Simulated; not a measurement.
# GdTl3, PBE: a self-consistent calculation at fixed positions

Program: an electronic-structure code (development build), plane waves with its own PAW datasets. The cell is strained, with displaced atoms. It was generated, and needn't be a real material.

## Input

Lengths are in Å, energies in eV and positions fractional. Keys for the starting density, mixing and convergence are left out.

```yaml
crystal:
  lattice:
    - [4.689028, 0.041063, 0.16003]
    - [0.041063, 4.7697, -0.056671]
    - [0.16003, -0.056671, 4.933861]
  atoms:
    - { symbol: Gd, position: [0.92729, 0.001787, 0.021297] }
    - { symbol: Tl, position: [0.098444, 0.538422, 0.518636] }
    - { symbol: Tl, position: [0.541504, 0.992227, 0.436085] }
    - { symbol: Tl, position: [0.448233, 0.514468, 0.001232] }
kpoints:
  mp_grid: { grid: [4, 4, 4], shift: [0.5, 0.5, 0.5] }
magnetization:
  spin_polarized: true
scf:
  occupations: { method: fermi_dirac }
hamiltonian:
  pseudopotentials: { kind: paw }
  xc: pbe
basis:
  ecutwfc: 420
```

## Result

- Free energy: -43664.4116 eV per cell, -10916.1029 eV per atom (its zero depends on the PAW datasets)
- Energy extrapolated to zero smearing: -43664.3568 eV per cell
- Valence electrons: 57
- k-points at the start of the run: 32
- Spin: collinear
- Total spin moment of the cell: about 7.0 μB

Electrons near each atom are the smooth valence density's integral over a sphere (radii in Å: Gd 1.40, Tl 1.40). The spheres may overlap, only waves up to 11 Å⁻¹ are summed, and the values aren't ionic charges. The spin moments are the program's own, from other spheres that don't overlap.

| Atom | Electrons | Spin moment, μB |
|---|---|---|
| Gd 1 | 15.77 | 6.83 |
| Tl 2 | 11.34 | -0.01 |
| Tl 3 | 11.43 | 0.00 |
| Tl 4 | 11.38 | -0.01 |

Long-wave Fourier components of the smooth valence density, as its integral over the cell times exp(-iG·r), in electrons:

| h k l | d, Å | Re | Im |
|---|---|---|---|
| 0 0 1 | 4.924 | 4.91 | -4.73 |
| 0 1 0 | 4.768 | 4.40 | 3.58 |
| 1 0 0 | 4.681 | 1.66 | -0.11 |
| 1 0 1 | 3.512 | 5.46 | 7.72 |
| 0 1 -1 | 3.468 | 4.01 | 3.91 |
| 0 1 1 | 3.385 | 3.79 | -7.02 |
| 1 1 0 | 3.372 | 5.13 | 14.3 |
| 1 -1 0 | 3.310 | 2.59 | 13.3 |
| 1 0 -1 | 3.285 | 1.30 | 2.72 |
| 1 -1 1 | 2.832 | 27.4 | 3.32 |
| 1 1 1 | 2.823 | 25.5 | 0.35 |
| 1 1 -1 | 2.743 | 23.6 | -1.08 |
| 1 -1 -1 | 2.669 | 23.4 | 2.24 |
| 0 0 2 | 2.462 | 22.5 | 0.25 |

This state isn't known to be the ground state.
